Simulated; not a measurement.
# HF, PBE: a self-consistent calculation at fixed positions

Program: an electronic-structure code (development build), plane waves with its own PAW datasets. The cell is a crystal's, with a point defect. It was generated, and needn't be a real material.

## Input

Lengths are in Å, energies in eV and positions fractional. Keys for the starting density, mixing and convergence are left out.

```yaml
crystal:
  lattice:
    - [-0.019759, 2.10205, 2.166906]
    - [2.216262, -0.03879, 2.185937]
    - [2.170273, 2.075093, 0.007198]
  atoms:
    - { symbol: H, position: [0.977038, 0.029951, 0.974709] }
    - { symbol: F, position: [0.523349, 0.414072, 0.534472] }
kpoints:
  mp_grid: { grid: [7, 7, 7], shift: [0.5, 0.0, 0.0] }
magnetization:
  spin_polarized: false
scf:
  occupations: { method: methfessel_paxton, width: 0.0267 }
  lower_state_search: "off"
hamiltonian:
  pseudopotentials: { kind: paw }
  xc: pbe
basis:
  ecutwfc: 420
```

## Result

- Free energy: -821.1295 eV per cell, -410.5647 eV per atom (its zero depends on the PAW datasets)
- Energy extrapolated to zero smearing: -821.1295 eV per cell
- Valence electrons: 8
- k-points at the start of the run: 172
- Spin: not polarised

Electrons near each atom are the smooth valence density's integral over a sphere (radii in Å: H 0.66, F 0.96). The spheres may overlap, only waves up to 11 Å⁻¹ are summed, and the values aren't ionic charges.

| Atom | Electrons |
|---|---|
| H 1 | 0.24 |
| F 2 | 6.50 |

Long-wave Fourier components of the smooth valence density, as the integral over the cell of the density times exp(-iG·r), in electrons:

| h k l | d, Å | Re | Im |
|---|---|---|---|
| 0 1 0 | 2.534 | -3.91 | -2.59 |
| 1 0 0 | 2.505 | -4.53 | 0.76 |
| 1 1 1 | 2.474 | -4.46 | -0.81 |
| 0 0 1 | 2.464 | -4.41 | 1.09 |
| 0 1 1 | 2.202 | 4.28 | 1.35 |
| 1 1 0 | 2.173 | 4.12 | 1.61 |
| 1 0 1 | 2.107 | 4.03 | -1.39 |
| 1 2 1 | 1.556 | 2.18 | 1.79 |
| 1 -1 0 | 1.546 | 2.20 | -1.69 |
| 1 0 -1 | 1.538 | 2.79 | 0.18 |
| 0 1 -1 | 1.517 | 2.01 | 1.77 |
| 2 1 1 | 1.509 | 2.71 | 0.11 |
| 1 1 2 | 1.500 | 2.68 | -0.07 |
| 0 2 1 | 1.337 | -1.29 | -1.61 |

This state isn't known to be the ground state.
